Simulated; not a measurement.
# Na4Pt6Sb4, r2SCAN: a self-consistent calculation at fixed positions

Program: an electronic-structure code (development build), plane waves with its own PAW datasets. The cell is disordered. It was generated, and needn't be a real material.

## Input

Lengths are in Å, energies in eV and positions fractional. Keys for the starting density, mixing and convergence are left out.

```yaml
crystal:
  lattice:
    - [6.007172, 0.499973, -0.269312]
    - [-0.673265, 6.885936, 0.397058]
    - [-0.344845, 0.411041, 6.941917]
  atoms:
    - { symbol: Na, position: [0.495284, 0.267448, 0.983697] }
    - { symbol: Na, position: [0.93169, 0.181098, 0.573197] }
    - { symbol: Na, position: [0.69017, 0.608507, 0.675719] }
    - { symbol: Na, position: [0.114044, 0.817972, 0.775182] }
    - { symbol: Pt, position: [0.724884, 0.43965, 0.286352] }
    - { symbol: Pt, position: [0.437214, 0.649562, 0.053913] }
    - { symbol: Pt, position: [0.477261, 0.276899, 0.573358] }
    - { symbol: Pt, position: [0.161977, 0.249758, 0.242461] }
    - { symbol: Pt, position: [0.102639, 0.710447, 0.257556] }
    - { symbol: Pt, position: [0.667527, 0.913279, 0.227731] }
    - { symbol: Sb, position: [0.556782, 0.944526, 0.805517] }
    - { symbol: Sb, position: [0.916469, 0.085085, 0.976431] }
    - { symbol: Sb, position: [0.353353, 0.94448, 0.454266] }
    - { symbol: Sb, position: [0.069313, 0.430911, 0.888089] }
kpoints:
  mp_grid: { grid: [3, 3, 3], shift: [0.0, 0.5, 0.5] }
magnetization:
  spin_polarized: false
scf:
  occupations: { method: methfessel_paxton, width: 0.0234 }
  lower_state_search: "off"
hamiltonian:
  pseudopotentials: { kind: paw }
  xc: r2scan
basis:
  ecutwfc: 500
```

## Result

- Free energy: -107168.0718 eV per cell, -7654.8623 eV per atom (its zero depends on the PAW datasets)
- Energy extrapolated to zero smearing: -107168.0719 eV per cell
- Valence electrons: 204
- k-points at the start of the run: 14
- Spin: not polarised

Electrons near each atom are the smooth valence density's integral over a sphere (radii in Å: Na 1.40, Pt 1.40, Sb 1.40). The spheres may overlap, only waves up to 11 Å⁻¹ are summed, and the values aren't ionic charges.

| Atom | Electrons |
|---|---|
| Na 1 | 8.65 |
| Na 2 | 8.50 |
| Na 3 | 8.46 |
| Na 4 | 8.58 |
| Pt 5 | 16.85 |
| Pt 6 | 17.07 |
| Pt 7 | 17.03 |
| Pt 8 | 17.04 |
| Pt 9 | 16.83 |
| Pt 10 | 17.03 |
| Sb 11 | 13.45 |
| Sb 12 | 13.47 |
| Sb 13 | 13.40 |
| Sb 14 | 13.29 |

Long-wave Fourier components of the smooth valence density, as its integral over the cell times exp(-iG·r), in electrons:

| h k l | d, Å | Re | Im |
|---|---|---|---|
| 0 0 1 | 6.885 | 12.8 | -23.3 |
| 0 1 0 | 6.879 | 6.30 | -7.33 |
| 1 0 0 | 6.010 | -14.3 | -1.29 |
| 0 1 1 | 5.186 | -0.08 | 18.1 |
| 1 0 -1 | 4.738 | 11.5 | 6.47 |
| 0 1 -1 | 4.599 | -12.4 | 3.19 |
| 1 -1 0 | 4.540 | -8.78 | 8.24 |
| 1 1 0 | 4.512 | -3.09 | -5.23 |
| 1 0 1 | 4.343 | 6.06 | -6.00 |
| 1 -1 -1 | 4.071 | 3.00 | 42.9 |
| 1 1 1 | 3.796 | -0.10 | 9.07 |
| 1 1 -1 | 3.752 | 11.6 | 8.94 |
| 1 -1 1 | 3.560 | 6.18 | 33.9 |
| 0 0 2 | 3.443 | -18.1 | 1.48 |

This state isn't known to be the ground state.
